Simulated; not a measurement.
# Zr2Fe2Cl11, a composed functional: a self-consistent calculation at fixed positions

Program: an electronic-structure code (development build), plane waves with its own PAW datasets. The cell is a crystal's, with a point defect. It was generated, and needn't be a real material.

## Input

Lengths are in Å, energies in eV and positions fractional. Keys for the starting density, mixing and convergence are left out.

```yaml
crystal:
  lattice:
    - [3.19326, 5.430963, 0.136127]
    - [-3.147505, 5.404547, 0.047036]
    - [0.167124, 0.198373, 12.081392]
  atoms:
    - { symbol: Zr, position: [0.663371, 0.671579, 0.756111] }
    - { symbol: Zr, position: [0.314124, 0.352124, 0.261584] }
    - { symbol: Fe, position: [0.964528, 0.013058, 0.748471] }
    - { symbol: Fe, position: [0.992256, 0.02025, 0.249951] }
    - { symbol: Cl, position: [0.319215, 0.976819, 0.624731] }
    - { symbol: Cl, position: [0.677216, 0.335188, 0.638987] }
    - { symbol: Cl, position: [0.962475, 0.717823, 0.620842] }
    - { symbol: Cl, position: [0.684396, 0.981253, 0.857178] }
    - { symbol: Cl, position: [0.972379, 0.337073, 0.879193] }
    - { symbol: Cl, position: [0.671161, 0.033434, 0.367201] }
    - { symbol: Cl, position: [0.29355, 0.675906, 0.372221] }
    - { symbol: Cl, position: [0.043203, 0.300596, 0.369952] }
    - { symbol: Cl, position: [0.302004, 0.036935, 0.138443] }
    - { symbol: Cl, position: [0.99642, 0.676929, 0.121423] }
    - { symbol: Cl, position: [0.668702, 0.304652, 0.125006] }
kpoints:
  mp_grid: { grid: [4, 4, 2], shift: [0.5, 0.0, 0.5] }
magnetization:
  spin_polarized: false
scf:
  occupations: { method: gaussian, width: 0.0102 }
  lower_state_search: "off"
hamiltonian:
  pseudopotentials: { kind: paw }
  xc:
    exchange: { pbe: { weight: 1.0, kappa: 0.805, mu: 0.1823 } }
    correlation: { pbe: { weight: 1.0, beta: 0.0339 } }
total_charge: 2
basis:
  ecutwfc: 420
```

## Result

- Free energy: -29161.9105 eV per cell, -1944.1274 eV per atom (its zero depends on the PAW datasets)
- Energy extrapolated to zero smearing: -29161.9079 eV per cell
- Valence electrons: 131
- k-points at the start of the run: 16
- Spin: not polarised

Electrons near each atom are the smooth valence density's integral over a sphere (radii in Å: Zr 1.40, Fe 1.40, Cl 1.28). The spheres may overlap, only waves up to 11 Å⁻¹ are summed, and the values aren't ionic charges.

| Atom | Electrons |
|---|---|
| Zr 1 | 9.75 |
| Zr 2 | 9.97 |
| Fe 3 | 15.28 |
| Fe 4 | 15.18 |
| Cl 5 | 6.09 |
| Cl 6 | 6.14 |
| Cl 7 | 6.10 |
| Cl 8 | 6.26 |
| Cl 9 | 6.10 |
| Cl 10 | 6.15 |
| Cl 11 | 6.17 |
| Cl 12 | 6.26 |
| Cl 13 | 6.16 |
| Cl 14 | 6.06 |
| Cl 15 | 6.11 |

Long-wave Fourier components of the smooth valence density, as its integral over the cell times exp(-iG·r), in electrons:

| h k l | d, Å | Re | Im |
|---|---|---|---|
| 0 0 1 | 12.073 | -5.24 | -4.96 |
| 0 0 2 | 6.036 | -51.1 | -4.40 |
| 1 0 0 | 5.489 | 25.8 | 8.46 |
| 0 1 0 | 5.452 | 24.8 | -8.11 |
| 1 1 0 | 5.415 | 16.1 | 2.84 |
| 1 0 1 | 5.075 | -23.3 | 5.21 |
| 1 1 1 | 5.003 | 9.68 | -3.77 |
| 0 1 -1 | 4.982 | 14.9 | -6.03 |
| 0 1 1 | 4.956 | -15.3 | -1.24 |
| 1 0 -1 | 4.922 | 27.0 | 6.06 |
| 1 1 -1 | 4.881 | -18.1 | 1.51 |
| 1 0 2 | 4.146 | -19.1 | -2.67 |
| 1 1 2 | 4.099 | -19.1 | -6.98 |
| 0 1 -2 | 4.061 | -24.9 | 3.76 |

This state isn't known to be the ground state.
